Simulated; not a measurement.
# Tl2Br2, a composed functional: a self-consistent calculation at fixed positions

Program: an electronic-structure code (development build), plane waves with its own PAW datasets. The cell is strained, with displaced atoms. It was generated, and needn't be a real material.

## Input

Lengths are in Å, energies in eV and positions fractional. Keys for the starting density, mixing and convergence are left out.

```yaml
crystal:
  lattice:
    - [4.005582, -0.061314, -3.955004]
    - [-0.041095, 3.982113, 0.020218]
    - [4.016901, -0.020877, 3.966323]
  atoms:
    - { symbol: Tl, position: [0.992932, 0.976093, 0.973498] }
    - { symbol: Tl, position: [0.482257, 0.001014, 0.518138] }
    - { symbol: Br, position: [0.993362, 0.4865, 0.506603] }
    - { symbol: Br, position: [0.506957, 0.491189, 0.002093] }
kpoints:
  mp_grid: { grid: [3, 5, 3], shift: [0.0, 0.0, 0.0] }
magnetization:
  spin_polarized: false
scf:
  occupations: { method: fermi_dirac, width: 0.0912 }
  lower_state_search: "off"
hamiltonian:
  pseudopotentials: { kind: paw }
  xc: { exchange: { b88: 0.8, rpbe: 0.2 }, correlation: pbe }
basis:
  ecutwfc: 420
```

## Result

- Free energy: -28553.7228 eV per cell, -7138.4307 eV per atom (its zero depends on the PAW datasets)
- Energy extrapolated to zero smearing: -28553.7228 eV per cell
- Valence electrons: 40
- k-points at the start of the run: 23
- Spin: not polarised

Electrons near each atom are the smooth valence density's integral over a sphere (radii in Å: Tl 1.40, Br 1.40). The spheres may overlap, only waves up to 11 Å⁻¹ are summed, and the values aren't ionic charges.

| Atom | Electrons |
|---|---|
| Tl 1 | 11.13 |
| Tl 2 | 11.13 |
| Br 3 | 6.04 |
| Br 4 | 6.04 |

Long-wave Fourier components of the smooth valence density, as its integral over the cell times exp(-iG·r), in electrons:

| h k l | d, Å | Re | Im |
|---|---|---|---|
| 0 0 1 | 5.644 | -0.07 | 3.09 |
| 1 0 0 | 5.628 | 0.06 | -0.23 |
| 1 0 1 | 4.011 | 8.75 | 2.07 |
| 0 1 0 | 3.981 | 8.85 | 0.65 |
| 1 0 -1 | 3.961 | 8.64 | 0.66 |
| 1 -1 0 | 3.284 | 0.00 | -1.87 |
| 0 1 -1 | 3.264 | 0.02 | -0.73 |
| 0 1 1 | 3.243 | -0.31 | 3.20 |
| 1 1 0 | 3.217 | -0.07 | 0.27 |
| 1 -1 1 | 2.855 | 18.3 | -0.10 |
| 1 -1 -1 | 2.822 | 17.6 | -0.48 |
| 0 0 2 | 2.822 | 17.5 | 0.37 |
| 2 0 0 | 2.814 | 17.7 | 1.97 |
| 1 1 1 | 2.797 | 17.4 | 2.40 |

This state isn't known to be the ground state.
